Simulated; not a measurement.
# B15N16, r2SCAN: a self-consistent calculation at fixed positions

Program: an electronic-structure code (development build), plane waves with its own PAW datasets. The cell is a crystal's, with a point defect. It was generated, and needn't be a real material.

## Input

Lengths are in Å, energies in eV and positions fractional. Keys for the starting density, mixing and convergence are left out.

```yaml
crystal:
  lattice:
    - [-3.64963535, 3.64963535, 3.64963535]
    - [3.64963535, -3.64963535, 3.64963535]
    - [3.64963535, 3.64963535, -3.64963535]
  atoms:
    - { symbol: B, position: [0.0, 0.25, 0.75] }
    - { symbol: B, position: [0.0, 0.5, 0.5] }
    - { symbol: B, position: [0.0, 0.75, 0.25] }
    - { symbol: B, position: [0.25, 0.0, 0.75] }
    - { symbol: B, position: [0.25, 0.25, 0.5] }
    - { symbol: B, position: [0.25, 0.5, 0.25] }
    - { symbol: B, position: [0.25, 0.75, 0.0] }
    - { symbol: B, position: [0.5, 0.0, 0.5] }
    - { symbol: B, position: [0.5, 0.25, 0.25] }
    - { symbol: B, position: [0.5, 0.5, 0.0] }
    - { symbol: B, position: [0.5, 0.75, 0.75] }
    - { symbol: B, position: [0.75, 0.0, 0.25] }
    - { symbol: B, position: [0.75, 0.25, 0.0] }
    - { symbol: B, position: [0.75, 0.5, 0.75] }
    - { symbol: B, position: [0.75, 0.75, 0.5] }
    - { symbol: "N", position: [0.269927966, 0.269927966, 0.269927966], spin: 0.25 }
    - { symbol: "N", position: [0.25, 0.5, 0.0] }
    - { symbol: "N", position: [0.25, 0.75, 0.75] }
    - { symbol: "N", position: [0.25, 0.0, 0.5] }
    - { symbol: "N", position: [0.5, 0.25, 0.0] }
    - { symbol: "N", position: [0.5, 0.5, 0.75] }
    - { symbol: "N", position: [0.5, 0.75, 0.5] }
    - { symbol: "N", position: [0.5, 0.0, 0.25] }
    - { symbol: "N", position: [0.75, 0.25, 0.75] }
    - { symbol: "N", position: [0.75, 0.5, 0.5] }
    - { symbol: "N", position: [0.75, 0.75, 0.25] }
    - { symbol: "N", position: [0.730072034, 0.0, 0.0], spin: 0.25 }
    - { symbol: "N", position: [0.0, 0.25, 0.5] }
    - { symbol: "N", position: [0.0, 0.5, 0.25] }
    - { symbol: "N", position: [0.0, 0.730072034, 0.0], spin: 0.25 }
    - { symbol: "N", position: [0.0, 0.0, 0.730072034], spin: 0.25 }
kpoints:
  mp_grid: { grid: [4, 4, 4], shift: [0.0, 0.0, 0.0] }
magnetization:
  spin_polarized: true
scf:
  occupations: { method: fermi_dirac, width: 0.0325 }
hamiltonian:
  pseudopotentials: { kind: paw }
  xc: r2scan
basis:
  ecutwfc: 500
total_charge: -2
```

## Result

- Free energy: -8516.9890 eV per cell, -274.7416 eV per atom (its zero depends on the PAW datasets)
- Energy extrapolated to zero smearing: -8516.9764 eV per cell
- Valence electrons: 127
- k-points at the start of the run: 8
- Spin: collinear
- Total spin moment of the cell: about 1.0 μB

Electrons near each atom are the smooth valence density's integral over a sphere (radii in Å: B 1.15, N 1.02). The spheres may overlap, only waves up to 11 Å⁻¹ are summed, and the values aren't ionic charges. The spin moments are the program's own, from other spheres that don't overlap.

| Atom | Electrons | Spin moment, μB |
|---|---|---|
| B 1 | 4.26 | 0.00 |
| B 2 | 4.21 | 0.00 |
| B 3 | 4.26 | 0.00 |
| B 4 | 4.26 | 0.00 |
| B 5 | 4.26 | 0.00 |
| B 6 | 4.26 | 0.00 |
| B 7 | 4.26 | 0.00 |
| B 8 | 4.21 | 0.00 |
| B 9 | 4.26 | 0.00 |
| B 10 | 4.21 | 0.00 |
| B 11 | 4.26 | 0.00 |
| B 12 | 4.26 | 0.00 |
| B 13 | 4.26 | 0.00 |
| B 14 | 4.26 | 0.00 |
| B 15 | 4.26 | 0.00 |
| N 16 | 5.40 | 0.13 |
| N 17 | 5.51 | 0.01 |
| N 18 | 5.51 | 0.01 |
| N 19 | 5.51 | 0.01 |
| N 20 | 5.51 | 0.01 |
| N 21 | 5.51 | 0.01 |
| N 22 | 5.51 | 0.01 |
| N 23 | 5.51 | 0.01 |
| N 24 | 5.51 | 0.01 |
| N 25 | 5.51 | 0.01 |
| N 26 | 5.51 | 0.01 |
| N 27 | 5.40 | 0.13 |
| N 28 | 5.51 | 0.01 |
| N 29 | 5.51 | 0.01 |
| N 30 | 5.40 | 0.13 |
| N 31 | 5.40 | 0.13 |

Long-wave Fourier components of the smooth valence density, as its integral over the cell times exp(-iG·r), in electrons:

| h k l | d, Å | Re | Im |
|---|---|---|---|
| 0 0 1 | 5.161 | -3.04 | 0.00 |
| 0 1 0 | 5.161 | -3.04 | 0.00 |
| 0 1 -1 | 5.161 | -3.04 | 0.00 |
| 1 0 0 | 5.161 | -3.04 | 0.00 |
| 1 0 -1 | 5.161 | -3.04 | 0.00 |
| 1 -1 0 | 5.161 | -3.04 | 0.00 |
| 1 1 -1 | 3.650 | -3.52 | 0.00 |
| 1 -1 1 | 3.650 | -3.52 | 0.00 |
| 1 -1 -1 | 3.650 | -3.52 | 0.00 |
| 0 2 -1 | 2.980 | -1.92 | -0.94 |
| 1 1 0 | 2.980 | -1.92 | 0.94 |
| 1 1 -2 | 2.980 | -1.92 | 0.94 |
| 2 0 -1 | 2.980 | -1.92 | -0.94 |
| 0 1 1 | 2.980 | -1.92 | 0.94 |

This state isn't known to be the ground state.
